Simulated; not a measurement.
# PbTeY3Al2Si2, a composed functional: a self-consistent calculation at fixed positions

Program: an electronic-structure code (development build), plane waves with its own PAW datasets. The cell is a stack of two films. It was generated, and needn't be a real material.

## Input

Lengths are in Å, energies in eV and positions fractional. Keys for the starting density, mixing and convergence are left out.

```yaml
crystal:
  lattice:
    - [4.768649, 0.000731, -0.011704]
    - [-2.384958, -4.11205, 0.001521]
    - [-0.02913, 0.012448, 11.827072]
  atoms:
    - { symbol: Pb, position: [0.66124, 0.274723, 0.091451] }
    - { symbol: Te, position: [0.978848, 0.956732, 0.181144] }
    - { symbol: "Y", position: [0.329348, 0.664467, 0.278103] }
    - { symbol: Al, position: [0.003999, 0.130752, 0.483069] }
    - { symbol: Al, position: [0.37348, 0.889363, 0.777808] }
    - { symbol: "Y", position: [0.680842, 0.508207, 0.633137] }
    - { symbol: "Y", position: [0.029407, 0.189895, 0.91856] }
    - { symbol: Si, position: [0.351119, 0.81533, 0.563607] }
    - { symbol: Si, position: [0.724268, 0.559859, 0.854633] }
kpoints:
  mp_grid: { grid: [5, 5, 2], shift: [0.0, 0.0, 0.5] }
magnetization:
  spin_polarized: false
scf:
  occupations: { method: fermi_dirac, width: 0.141 }
  lower_state_search: "off"
hamiltonian:
  pseudopotentials: { kind: paw }
  xc: { exchange: r2scan, correlation: pbe }
basis:
  ecutwfc: 500
```

## Result

- Free energy: -32850.8136 eV per cell, -3650.0904 eV per atom (its zero depends on the PAW datasets)
- Energy extrapolated to zero smearing: -32850.6256 eV per cell
- Valence electrons: 77
- k-points at the start of the run: 25
- Spin: not polarised

Electrons near each atom are the smooth valence density's integral over a sphere (radii in Å: Pb 1.40, Te 1.40, Y 1.40, Al 1.40, Si 1.40). The spheres may overlap, only waves up to 11 Å⁻¹ are summed, and the values aren't ionic charges.

| Atom | Electrons |
|---|---|
| Pb 1 | 12.20 |
| Te 2 | 14.37 |
| Y 3 | 8.84 |
| Al 4 | 1.80 |
| Al 5 | 1.96 |
| Y 6 | 8.97 |
| Y 7 | 8.96 |
| Si 8 | 3.30 |
| Si 9 | 3.42 |

Long-wave Fourier components of the smooth valence density, as its integral over the cell times exp(-iG·r), in electrons:

| h k l | d, Å | Re | Im |
|---|---|---|---|
| 0 0 1 | 11.827 | 14.5 | -11.8 |
| 0 0 2 | 5.913 | -7.26 | -17.4 |
| 1 -1 0 | 4.126 | 6.47 | -2.86 |
| 1 0 0 | 4.125 | 5.97 | 8.37 |
| 0 1 0 | 4.112 | 2.45 | -4.09 |
| 0 0 3 | 3.942 | -7.44 | 11.6 |
| 1 0 -1 | 3.901 | 12.6 | 10.6 |
| 1 -1 -1 | 3.899 | -2.24 | -0.07 |
| 1 -1 1 | 3.892 | 5.61 | -0.11 |
| 1 0 1 | 3.888 | 4.27 | 0.82 |
| 0 1 -1 | 3.886 | 4.23 | -3.39 |
| 0 1 1 | 3.881 | 12.4 | -23.3 |
| 1 0 -2 | 3.392 | -15.4 | 1.85 |
| 1 -1 -2 | 3.389 | 10.8 | -0.34 |

This state isn't known to be the ground state.
